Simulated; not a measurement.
# Ba2Ti2O6, r2SCAN +U: a self-consistent calculation at fixed positions

Program: an electronic-structure code (development build), plane waves with its own PAW datasets. The cell matches entry 9015236 of the Crystallography Open Database, at 0.982 times its volume per atom.

## Input

Lengths are in Å, energies in eV and positions fractional. Keys for the starting density, mixing and convergence are left out.

```yaml
crystal:
  lattice:
    - [3.99088881, 3.97996431, 0.0]
    - [0.02180922, 3.9908391, 3.97995437]
    - [3.99088881, 0.01087479, 3.97995437]
  atoms:
    - { symbol: Ba, position: [0.0, 0.0, 0.0] }
    - { symbol: Ba, position: [0.5, 0.5, 0.5] }
    - { symbol: Ti, position: [0.24265, 0.24265, 0.24265], spin: 0.7 }
    - { symbol: Ti, position: [0.74265, 0.74265, 0.74265], spin: -0.7 }
    - { symbol: O, position: [0.49955, 0.00925, 0.00925] }
    - { symbol: O, position: [0.99955, 0.50925, 0.50925] }
    - { symbol: O, position: [0.00925, 0.49955, 0.00925] }
    - { symbol: O, position: [0.50925, 0.99955, 0.50925] }
    - { symbol: O, position: [0.00925, 0.00925, 0.49955] }
    - { symbol: O, position: [0.50925, 0.50925, 0.99955] }
  symmetry: { detect: false, time_reversal: true }
kpoints:
  mp_grid: { grid: [4, 4, 4], shift: [0.0, 0.0, 0.0] }
magnetization:
  spin_polarized: true
scf:
  occupations: { method: gaussian, width: 0.0146 }
hamiltonian:
  pseudopotentials: { kind: paw }
  xc: r2scan
  hubbard: { projectors: atomic, sites: [{ species: Ti, l: d, u_eff: 2.49 }] }
total_charge: -1
basis:
  ecutwfc: 500
```

## Result

- Free energy: -20348.2755 eV per cell, -2034.8275 eV per atom (its zero depends on the PAW datasets)
- Energy extrapolated to zero smearing: -20348.2754 eV per cell
- Valence electrons: 81
- k-points at the start of the run: 36
- Spin: collinear
- Total spin moment of the cell: about -1.0 μB

Electrons near each atom are the smooth valence density's integral over a sphere (radii in Å: Ba 1.40, Ti 1.40, O 0.95). The spheres may overlap, only waves up to 11 Å⁻¹ are summed, and the values aren't ionic charges. The spin moments are the program's own, from other spheres that don't overlap.

| Atom | Electrons | Spin moment, μB |
|---|---|---|
| Ba 1 | 7.50 | 0.00 |
| Ba 2 | 7.50 | 0.00 |
| Ti 3 | 12.13 | -0.24 |
| Ti 4 | 12.18 | -0.46 |
| O 5 | 5.81 | 0.02 |
| O 6 | 5.82 | 0.01 |
| O 7 | 5.81 | 0.02 |
| O 8 | 5.82 | 0.02 |
| O 9 | 5.81 | 0.02 |
| O 10 | 5.82 | 0.01 |

Long-wave Fourier components of the smooth valence density, as its integral over the cell times exp(-iG·r), in electrons:

| h k l | d, Å | Re | Im |
|---|---|---|---|
| 1 1 1 | 4.608 | 0.03 | -0.03 |
| 0 1 0 | 4.591 | -0.01 | 0.05 |
| 1 0 0 | 4.591 | -0.01 | 0.05 |
| 0 0 1 | 4.591 | -0.01 | 0.05 |
| 1 0 1 | 3.980 | -17.2 | -1.68 |
| 0 1 1 | 3.980 | -17.2 | -1.68 |
| 1 1 0 | 3.980 | -17.2 | -1.68 |
| 1 1 2 | 2.818 | 10.9 | 4.61 |
| 2 1 1 | 2.818 | 10.9 | 4.61 |
| 1 2 1 | 2.818 | 10.9 | 4.61 |
| 1 -1 0 | 2.810 | 11.0 | 0.00 |
| 0 1 -1 | 2.810 | 11.0 | 0.00 |
| 1 0 -1 | 2.810 | 11.0 | 0.00 |
| 2 0 1 | 2.399 | 0.00 | -0.05 |

This state isn't known to be the ground state.
